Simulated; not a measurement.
# La4Ni2O8, a composed functional: a self-consistent calculation at fixed positions

Program: an electronic-structure code (development build), plane waves with its own PAW datasets. The cell matches entry 1006045 of the Crystallography Open Database, at 0.994 times its volume per atom.

## Input

Lengths are in Å, energies in eV and positions fractional. Keys for the starting density, mixing and convergence are left out.

```yaml
crystal:
  lattice:
    - [-2.71939463, 0.0, 6.24314607]
    - [0.0, -5.51623106, 0.0]
    - [2.71939463, 0.0, 6.24314607]
  atoms:
    - { symbol: La, position: [0.3634, 0.0099, 0.3634] }
    - { symbol: La, position: [0.8634, 0.4901, 0.8634] }
    - { symbol: La, position: [0.6366, 0.9901, 0.6366] }
    - { symbol: La, position: [0.1366, 0.5099, 0.1366] }
    - { symbol: Ni, position: [0.0, 0.0, 0.0] }
    - { symbol: Ni, position: [0.5, 0.5, 0.5] }
    - { symbol: O, position: [0.7405, 0.75, 0.2405] }
    - { symbol: O, position: [0.7595, 0.25, 0.2595] }
    - { symbol: O, position: [0.2595, 0.25, 0.7595] }
    - { symbol: O, position: [0.2405, 0.75, 0.7405] }
    - { symbol: O, position: [0.1778, 0.9603, 0.1778] }
    - { symbol: O, position: [0.6778, 0.5397, 0.6778] }
    - { symbol: O, position: [0.8222, 0.0397, 0.8222] }
    - { symbol: O, position: [0.3222, 0.4603, 0.3222] }
kpoints:
  mp_grid: { grid: [4, 3, 4], shift: [0.0, 0.0, 0.0] }
magnetization:
  spin_polarized: false
scf:
  occupations: { method: fermi_dirac }
  lower_state_search: "off"
hamiltonian:
  pseudopotentials: { kind: paw }
  xc:
    exchange: { pbe: { weight: 1.0, kappa: 0.864, mu: 0.1047 } }
    correlation: lda
basis:
  ecutwfc: 420
```

## Result

- Free energy: -40968.4766 eV per cell, -2926.3198 eV per atom (its zero depends on the PAW datasets)
- Energy extrapolated to zero smearing: -40968.3949 eV per cell
- Valence electrons: 128
- k-points at the start of the run: 14
- Spin: not polarised

Electrons near each atom are the smooth valence density's integral over a sphere (radii in Å: La 1.40, Ni 1.38, O 0.95). The spheres may overlap, only waves up to 11 Å⁻¹ are summed, and the values aren't ionic charges.

| Atom | Electrons |
|---|---|
| La 1 | 8.27 |
| La 2 | 8.27 |
| La 3 | 8.27 |
| La 4 | 8.27 |
| Ni 5 | 18.28 |
| Ni 6 | 18.28 |
| O 7 | 5.74 |
| O 8 | 5.74 |
| O 9 | 5.74 |
| O 10 | 5.74 |
| O 11 | 5.64 |
| O 12 | 5.64 |
| O 13 | 5.64 |
| O 14 | 5.64 |

Long-wave Fourier components of the smooth valence density, as its integral over the cell times exp(-iG·r), in electrons:

| h k l | d, Å | Re | Im |
|---|---|---|---|
| 1 0 1 | 6.243 | 37.1 | 0.00 |
| 1 1 1 | 4.134 | 3.17 | 0.00 |
| 1 -1 1 | 4.134 | -3.17 | 0.00 |
| 0 1 1 | 3.699 | 23.8 | 0.00 |
| 0 1 -1 | 3.699 | 23.8 | 0.00 |
| 1 1 0 | 3.699 | 23.8 | 0.00 |
| 1 -1 0 | 3.699 | 23.8 | 0.00 |
| 2 0 2 | 3.122 | 24.6 | 0.00 |
| 1 1 2 | 2.835 | 22.1 | 0.00 |
| 1 -1 2 | 2.835 | 22.1 | 0.00 |
| 2 1 1 | 2.835 | 22.1 | 0.00 |
| 2 -1 1 | 2.835 | 22.1 | 0.00 |
| 0 2 0 | 2.758 | 38.0 | 0.00 |
| 1 0 -1 | 2.719 | 39.6 | 0.00 |

This state isn't known to be the ground state.
